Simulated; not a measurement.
# ErB3, PBE: a self-consistent calculation at fixed positions

Program: an electronic-structure code (development build), plane waves with its own PAW datasets. The cell is a known structure type with other elements put in, then strained and with its atoms displaced. It was generated, and needn't be a real material.

## Input

Lengths are in Å, energies in eV and positions fractional. Keys for the starting density, mixing and convergence are left out.

```yaml
crystal:
  lattice:
    - [3.694994, 0.015848, 0.034356]
    - [0.015848, 3.717553, 0.011453]
    - [0.034356, 0.011453, 3.703792]
  atoms:
    - { symbol: Er, position: [0.003711, 0.998008, 0.004281] }
    - { symbol: B, position: [0.961937, 0.540915, 0.502392] }
    - { symbol: B, position: [0.442914, 0.964656, 0.534726] }
    - { symbol: B, position: [0.544894, 0.475777, 0.974228] }
kpoints:
  mp_grid: { grid: [5, 5, 5], shift: [0.5, 0.5, 0.0] }
magnetization:
  spin_polarized: false
scf:
  occupations: { method: fermi_dirac }
  lower_state_search: "off"
hamiltonian:
  pseudopotentials: { kind: paw }
  xc: pbe
basis:
  ecutwfc: 420
```

## Result

- Free energy: -12549.8630 eV per cell, -3137.4658 eV per atom (its zero depends on the PAW datasets)
- Energy extrapolated to zero smearing: -12549.6477 eV per cell
- Valence electrons: 31
- k-points at the start of the run: 63
- Spin: not polarised

Electrons near each atom are the smooth valence density's integral over a sphere (radii in Å: Er 1.40, B 1.15). The spheres may overlap, only waves up to 11 Å⁻¹ are summed, and the values aren't ionic charges.

| Atom | Electrons |
|---|---|
| Er 1 | 20.34 |
| B 2 | 2.34 |
| B 3 | 2.36 |
| B 4 | 2.34 |

Long-wave Fourier components of the smooth valence density, as its integral over the cell times exp(-iG·r), in electrons:

| h k l | d, Å | Re | Im |
|---|---|---|---|
| 0 1 0 | 3.717 | 14.8 | 0.75 |
| 0 0 1 | 3.703 | 14.7 | 0.23 |
| 1 0 0 | 3.694 | 14.8 | -0.12 |
| 1 0 1 | 2.640 | 12.2 | -0.58 |
| 1 1 0 | 2.632 | 12.3 | -0.80 |
| 0 1 1 | 2.632 | 12.2 | -0.75 |
| 0 1 -1 | 2.616 | 12.2 | -0.17 |
| 1 -1 0 | 2.609 | 12.1 | -1.56 |
| 1 0 -1 | 2.592 | 12.0 | 0.78 |
| 1 1 1 | 2.163 | 12.6 | -0.24 |
| 1 -1 1 | 2.142 | 12.4 | -0.62 |
| 1 1 -1 | 2.128 | 12.1 | 0.39 |
| 1 -1 -1 | 2.124 | 12.1 | 0.08 |
| 0 2 0 | 1.859 | 9.97 | 0.34 |

This state isn't known to be the ground state.
